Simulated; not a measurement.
# Ge2Rh2Yb, PBE: a self-consistent calculation at fixed positions

Program: an electronic-structure code (development build), plane waves with its own PAW datasets. The cell is a known structure type with other elements put in, then strained and with its atoms displaced. It was generated, and needn't be a real material.

## Input

Lengths are in Å, energies in eV and positions fractional. Keys for the starting density, mixing and convergence are left out.

```yaml
crystal:
  lattice:
    - [-7.4e-05, 4.250856, -0.004882]
    - [4.282119, -7.4e-05, -0.010594]
    - [2.153326, 2.131062, -4.956705]
  atoms:
    - { symbol: Ge, position: [0.363834, 0.381239, 0.241582] }
    - { symbol: Ge, position: [0.653012, 0.58907, 0.756348] }
    - { symbol: Rh, position: [0.746563, 0.277627, 0.471815] }
    - { symbol: Rh, position: [0.239515, 0.718005, 0.523234] }
    - { symbol: Yb, position: [0.008718, 0.005009, 0.049706] }
kpoints:
  mp_grid: { grid: [5, 5, 4], shift: [0.5, 0.0, 0.0] }
magnetization:
  spin_polarized: false
scf:
  occupations: { method: fermi_dirac, width: 0.0479 }
  lower_state_search: "off"
hamiltonian:
  pseudopotentials: { kind: paw }
  xc: pbe
basis:
  ecutwfc: 420
```

## Result

- Free energy: -35194.0955 eV per cell, -7038.8191 eV per atom (its zero depends on the PAW datasets)
- Energy extrapolated to zero smearing: -35194.0801 eV per cell
- Valence electrons: 86
- k-points at the start of the run: 51
- Spin: not polarised

Electrons near each atom are the smooth valence density's integral over a sphere (radii in Å: Ge 1.40, Rh 1.40, Yb 1.40). The spheres may overlap, only waves up to 11 Å⁻¹ are summed, and the values aren't ionic charges.

| Atom | Electrons |
|---|---|
| Ge 1 | 13.40 |
| Ge 2 | 13.37 |
| Rh 3 | 16.42 |
| Rh 4 | 16.42 |
| Yb 5 | 22.05 |

Long-wave Fourier components of the smooth valence density, as its integral over the cell times exp(-iG·r), in electrons:

| h k l | d, Å | Re | Im |
|---|---|---|---|
| 0 0 1 | 4.949 | -7.59 | -6.71 |
| 0 1 1 | 3.937 | 4.20 | -7.75 |
| 0 1 0 | 3.923 | -3.52 | -2.31 |
| 1 0 1 | 3.909 | 3.13 | -5.71 |
| 1 0 0 | 3.903 | 5.81 | -0.31 |
| 1 -1 0 | 3.017 | 13.8 | -3.78 |
| 1 1 1 | 3.017 | 13.0 | -7.09 |
| 0 1 2 | 2.620 | 27.4 | -7.69 |
| 1 0 2 | 2.609 | 15.6 | -10.2 |
| 0 1 -1 | 2.607 | 30.9 | 5.00 |
| 1 0 -1 | 2.603 | 24.4 | 2.92 |
| 1 1 2 | 2.582 | 31.1 | -7.98 |
| 1 -1 -1 | 2.578 | 29.2 | 5.08 |
| 1 -1 1 | 2.574 | 36.7 | -4.80 |

This state isn't known to be the ground state.
